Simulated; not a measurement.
# O8Cl4Cd4Bi4, a composed functional: a self-consistent calculation at fixed positions

Program: an electronic-structure code (development build), plane waves with its own PAW datasets. The cell is a slab in vacuum. It was generated, and needn't be a real material.

## Input

Lengths are in Å, energies in eV and positions fractional. Keys for the starting density, mixing and convergence are left out.

```yaml
crystal:
  lattice:
    - [7.435904, 0.0, 0.0]
    - [0.173671, 4.111199, 0.0]
    - [0.0, 0.0, 26.9907175]
  atoms:
    - { symbol: O, position: [0.756576, 0.248978, 0.43152277] }
    - { symbol: O, position: [0.606994, 0.248675, 0.64715149] }
    - { symbol: O, position: [0.032008, 0.75799, 0.42907193] }
    - { symbol: O, position: [0.880153, 0.742455, 0.64231531] }
    - { symbol: O, position: [0.283264, 0.250267, 0.43912852] }
    - { symbol: O, position: [0.129136, 0.241905, 0.65446617] }
    - { symbol: O, position: [0.507097, 0.743366, 0.41924311] }
    - { symbol: O, position: [0.34913, 0.754912, 0.63244355] }
    - { symbol: Cl, position: [0.788114, 0.749777, 0.33192251] }
    - { symbol: Cl, position: [0.62997, 0.74421, 0.54491046] }
    - { symbol: Cl, position: [0.158415, 0.251335, 0.31492308] }
    - { symbol: Cl, position: [0.007853, 0.249134, 0.52841023] }
    - { symbol: Cd, position: [0.778533, 0.752781, 0.463944] }
    - { symbol: Cd, position: [0.62929, 0.754043, 0.67932749] }
    - { symbol: Cd, position: [0.016315, 0.253106, 0.39515314] }
    - { symbol: Cd, position: [0.853974, 0.247498, 0.60970488] }
    - { symbol: Bi, position: [0.52471, 0.251219, 0.38944882] }
    - { symbol: Bi, position: [0.365948, 0.253488, 0.60382447] }
    - { symbol: Bi, position: [0.274384, 0.746676, 0.47099962] }
    - { symbol: Bi, position: [0.118527, 0.761043, 0.68507692] }
kpoints:
  mp_grid: { grid: [3, 5, 1], shift: [0.5, 0.0, 0.0] }
magnetization:
  spin_polarized: false
scf:
  occupations: { method: fermi_dirac, width: 0.0182 }
  lower_state_search: "off"
hamiltonian:
  pseudopotentials: { kind: paw }
  xc:
    exchange: { pbe: { weight: 1.0, kappa: 0.472, mu: 0.1016 } }
    correlation: lyp
efield:
  axis: 3
  dipole_correction: true
basis:
  ecutwfc: 420
```

## Result

- Free energy: -89928.7984 eV per cell, -4496.4399 eV per atom (its zero depends on the PAW datasets)
- Energy extrapolated to zero smearing: -89928.7908 eV per cell
- Valence electrons: 216
- k-points at the start of the run: 8
- Spin: not polarised

Electrons near each atom are the smooth valence density's integral over a sphere (radii in Å: O 0.95, Cl 1.28, Cd 1.40, Bi 1.40). The spheres may overlap, only waves up to 11 Å⁻¹ are summed, and the values aren't ionic charges.

| Atom | Electrons |
|---|---|
| O 1 | 5.68 |
| O 2 | 5.66 |
| O 3 | 5.66 |
| O 4 | 5.66 |
| O 5 | 5.68 |
| O 6 | 5.69 |
| O 7 | 5.68 |
| O 8 | 5.68 |
| Cl 9 | 6.04 |
| Cl 10 | 6.21 |
| Cl 11 | 6.07 |
| Cl 12 | 6.19 |
| Cd 13 | 18.86 |
| Cd 14 | 18.77 |
| Cd 15 | 18.83 |
| Cd 16 | 18.85 |
| Bi 17 | 12.84 |
| Bi 18 | 12.83 |
| Bi 19 | 12.85 |
| Bi 20 | 12.86 |

Long-wave Fourier components of the smooth valence density, as its integral over the cell times exp(-iG·r), in electrons:

| h k l | d, Å | Re | Im |
|---|---|---|---|
| 0 0 1 | 26.991 | -159 | 23.6 |
| 0 0 2 | 13.495 | 37.1 | -11.9 |
| 0 0 3 | 8.997 | 51.2 | -30.3 |
| 1 0 0 | 7.429 | 12.3 | 17.9 |
| 1 0 1 | 7.163 | -14.6 | -21.8 |
| 1 0 -1 | 7.163 | -3.80 | -6.59 |
| 0 0 4 | 6.748 | -59.5 | 64.7 |
| 1 0 2 | 6.508 | 8.38 | 13.8 |
| 1 0 -2 | 6.508 | -2.39 | -3.47 |
| 1 0 3 | 5.729 | 0.69 | -0.02 |
| 1 0 -3 | 5.729 | 1.29 | 7.03 |
| 0 0 5 | 5.398 | 21.6 | -62.0 |
| 1 0 4 | 4.995 | -6.25 | -7.29 |
| 1 0 -4 | 4.995 | 2.98 | -4.85 |

This state isn't known to be the ground state.
